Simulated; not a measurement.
# Ti6C4Al2, PBE: a self-consistent calculation at fixed positions

Program: an electronic-structure code (development build), plane waves with its own PAW datasets. The cell is disordered. It was generated, and needn't be a real material.

## Input

Lengths are in Å, energies in eV and positions fractional. Keys for the starting density, mixing and convergence are left out.

```yaml
crystal:
  lattice:
    - [5.009171, -0.9293, 0.313647]
    - [1.388673, 6.462398, -0.406614]
    - [0.978281, -0.298748, 4.623531]
  atoms:
    - { symbol: Ti, position: [0.914767, 0.45406, 0.925507] }
    - { symbol: Ti, position: [0.879043, 0.285088, 0.416864] }
    - { symbol: C, position: [0.936861, 0.743718, 0.203334] }
    - { symbol: C, position: [0.452768, 0.426671, 0.250002] }
    - { symbol: C, position: [0.315763, 0.215325, 0.407686] }
    - { symbol: C, position: [0.739716, 0.748432, 0.691894] }
    - { symbol: Ti, position: [0.087925, 0.033898, 0.757713] }
    - { symbol: Ti, position: [0.562783, 0.150295, 0.947375] }
    - { symbol: Ti, position: [0.594029, 0.953637, 0.417005] }
    - { symbol: Ti, position: [0.358624, 0.647594, 0.965425] }
    - { symbol: Al, position: [0.168785, 0.975877, 0.227227] }
    - { symbol: Al, position: [0.106674, 0.630717, 0.486179] }
kpoints:
  mp_grid: { grid: [4, 3, 4], shift: [0.5, 0.5, 0.0] }
magnetization:
  spin_polarized: false
scf:
  occupations: { method: fermi_dirac }
  lower_state_search: "off"
hamiltonian:
  pseudopotentials: { kind: paw }
  xc: pbe
basis:
  ecutwfc: 420
```

## Result

- Free energy: -17070.2022 eV per cell, -1422.5169 eV per atom (its zero depends on the PAW datasets)
- Energy extrapolated to zero smearing: -17070.0472 eV per cell
- Valence electrons: 94
- k-points at the start of the run: 24
- Spin: not polarised

Electrons near each atom are the smooth valence density's integral over a sphere (radii in Å: Ti 1.40, C 1.06, Al 1.40). The spheres may overlap, only waves up to 11 Å⁻¹ are summed, and the values aren't ionic charges.

| Atom | Electrons |
|---|---|
| Ti 1 | 11.15 |
| Ti 2 | 11.20 |
| C 3 | 3.81 |
| C 4 | 3.71 |
| C 5 | 3.87 |
| C 6 | 3.60 |
| Ti 7 | 11.25 |
| Ti 8 | 11.27 |
| Ti 9 | 11.32 |
| Ti 10 | 11.25 |
| Al 11 | 3.35 |
| Al 12 | 3.06 |

Long-wave Fourier components of the smooth valence density, as its integral over the cell times exp(-iG·r), in electrons:

| h k l | d, Å | Re | Im |
|---|---|---|---|
| 0 1 0 | 6.595 | 6.07 | -8.66 |
| 1 0 0 | 4.903 | 1.05 | 6.29 |
| 0 0 1 | 4.536 | 6.50 | 2.76 |
| 1 1 0 | 4.028 | -0.99 | -4.15 |
| 1 0 1 | 3.914 | -0.87 | 0.44 |
| 0 1 -1 | 3.902 | -10.9 | 1.12 |
| 1 -1 0 | 3.848 | -14.1 | 4.42 |
| 0 1 1 | 3.592 | -13.7 | 7.50 |
| 1 -1 1 | 3.423 | -2.45 | -2.29 |
| 1 1 1 | 3.311 | 14.8 | 8.60 |
| 0 2 0 | 3.297 | 3.27 | -6.40 |
| 1 0 -1 | 2.947 | -6.46 | -12.5 |
| 1 2 0 | 2.799 | -8.61 | 5.36 |
| 0 2 -1 | 2.787 | -5.47 | -21.4 |

This state isn't known to be the ground state.
